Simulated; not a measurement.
# S4GeHgCu2, PBE: a self-consistent calculation at fixed positions

Program: an electronic-structure code (development build), plane waves with its own PAW datasets. The cell is strained, with displaced atoms. It was generated, and needn't be a real material.

## Input

Lengths are in Å, energies in eV and positions fractional. Keys for the starting density, mixing and convergence are left out.

```yaml
crystal:
  lattice:
    - [-0.025901, 5.665317, -0.025634]
    - [5.682517, -0.025901, 0.020782]
    - [2.808345, 2.844332, -5.412088]
  atoms:
    - { symbol: S, position: [0.433113, 0.428885, 0.712944] }
    - { symbol: S, position: [0.623653, 0.128984, 0.276871] }
    - { symbol: S, position: [0.833948, 0.857554, 0.72064] }
    - { symbol: S, position: [0.187516, 0.576334, 0.247298] }
    - { symbol: Ge, position: [0.529207, 0.482247, 0.972787] }
    - { symbol: Hg, position: [0.060062, 0.023498, 0.973959] }
    - { symbol: Cu, position: [0.748824, 0.292948, 0.506057] }
    - { symbol: Cu, position: [0.221629, 0.777907, 0.482766] }
kpoints:
  mp_grid: { grid: [4, 4, 4], shift: [0.0, 0.5, 0.0] }
magnetization:
  spin_polarized: false
scf:
  occupations: { method: fermi_dirac }
  lower_state_search: "off"
hamiltonian:
  pseudopotentials: { kind: paw }
  xc: pbe
basis:
  ecutwfc: 420
```

## Result

- Free energy: -34968.5295 eV per cell, -4371.0662 eV per atom (its zero depends on the PAW datasets)
- Energy extrapolated to zero smearing: -34968.5254 eV per cell
- Valence electrons: 96
- k-points at the start of the run: 32
- Spin: not polarised

Electrons near each atom are the smooth valence density's integral over a sphere (radii in Å: S 1.32, Ge 1.40, Hg 1.40, Cu 1.40). The spheres may overlap, only waves up to 11 Å⁻¹ are summed, and the values aren't ionic charges.

| Atom | Electrons |
|---|---|
| S 1 | 5.54 |
| S 2 | 5.24 |
| S 3 | 5.38 |
| S 4 | 5.34 |
| Ge 5 | 13.23 |
| Hg 6 | 18.47 |
| Cu 7 | 18.65 |
| Cu 8 | 18.45 |

Long-wave Fourier components of the smooth valence density, as its integral over the cell times exp(-iG·r), in electrons:

| h k l | d, Å | Re | Im |
|---|---|---|---|
| 0 0 1 | 5.409 | -8.43 | 3.42 |
| 0 1 0 | 5.046 | 0.99 | -2.97 |
| 1 0 1 | 5.037 | -2.95 | -5.24 |
| 0 1 1 | 5.016 | 6.38 | -3.62 |
| 1 0 0 | 5.000 | 3.39 | -2.61 |
| 1 -1 0 | 4.030 | -4.75 | -13.9 |
| 1 1 1 | 3.994 | -5.66 | -2.49 |
| 1 -1 1 | 3.250 | 51.9 | 19.2 |
| 1 1 2 | 3.215 | 51.3 | -12.3 |
| 1 -1 -1 | 3.214 | 47.6 | -11.9 |
| 1 1 0 | 3.211 | 51.8 | -0.42 |
| 0 1 -1 | 3.055 | 3.24 | -2.76 |
| 1 0 2 | 3.055 | 11.2 | -1.63 |
| 0 1 2 | 3.035 | 0.36 | -0.26 |

This state isn't known to be the ground state.
